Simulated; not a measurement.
# CdNi3N, r2SCAN: a self-consistent calculation at fixed positions

Program: an electronic-structure code (development build), plane waves with its own PAW datasets. The cell is disordered. It was generated, and needn't be a real material.

## Input

Lengths are in Å, energies in eV and positions fractional. Keys for the starting density, mixing and convergence are left out.

```yaml
crystal:
  lattice:
    - [4.265513, 0.143894, -0.859689]
    - [-0.244765, 4.231052, -1.049242]
    - [-0.231495, -0.460948, 3.750172]
  atoms:
    - { symbol: Cd, position: [0.740153, 0.391911, 0.239322] }
    - { symbol: Ni, position: [0.603213, 0.985012, 0.532885] }
    - { symbol: Ni, position: [0.056888, 0.821743, 0.13189] }
    - { symbol: Ni, position: [0.162633, 0.189472, 0.814512] }
    - { symbol: "N", position: [0.329427, 0.592281, 0.522892] }
kpoints:
  mp_grid: { grid: [4, 5, 5], shift: [0.0, 0.0, 0.5] }
magnetization:
  spin_polarized: false
scf:
  occupations: { method: fermi_dirac }
  lower_state_search: "off"
hamiltonian:
  pseudopotentials: { kind: paw }
  xc: r2scan
basis:
  ecutwfc: 500
```

## Result

- Free energy: -26184.7352 eV per cell, -5236.9470 eV per atom (its zero depends on the PAW datasets)
- Energy extrapolated to zero smearing: -26184.6336 eV per cell
- Valence electrons: 79
- k-points at the start of the run: 51
- Spin: not polarised

Electrons near each atom are the smooth valence density's integral over a sphere (radii in Å: Cd 1.40, Ni 1.38, N 1.02). The spheres may overlap, only waves up to 11 Å⁻¹ are summed, and the values aren't ionic charges.

| Atom | Electrons |
|---|---|
| Cd 1 | 19.04 |
| Ni 2 | 17.74 |
| Ni 3 | 17.58 |
| Ni 4 | 17.58 |
| N 5 | 4.50 |

Long-wave Fourier components of the smooth valence density, as the integral over the cell of the density times exp(-iG·r), in electrons:

| h k l | d, Å | Re | Im |
|---|---|---|---|
| 1 0 0 | 4.193 | 7.27 | 3.23 |
| 0 1 0 | 4.074 | 11.9 | -6.78 |
| 0 0 1 | 3.413 | -1.33 | -8.38 |
| 0 1 -1 | 3.253 | -17.3 | -14.1 |
| 1 0 -1 | 3.082 | 4.23 | -7.54 |
| 1 -1 0 | 3.037 | -3.39 | -9.72 |
| 1 1 -1 | 2.856 | 6.88 | 18.0 |
| 1 1 0 | 2.819 | 1.93 | -2.55 |
| 1 -1 1 | 2.356 | -8.00 | -3.70 |
| 1 0 1 | 2.355 | 36.4 | -14.8 |
| 0 1 1 | 2.249 | 5.71 | 10.4 |
| 1 -1 -1 | 2.190 | 33.3 | -30.7 |
| 0 2 -1 | 2.115 | -41.9 | 5.42 |
| 2 0 0 | 2.096 | -4.60 | -26.7 |

This state isn't known to be the ground state. Spin polarisation was switched off, and a magnetic state may lie much lower.
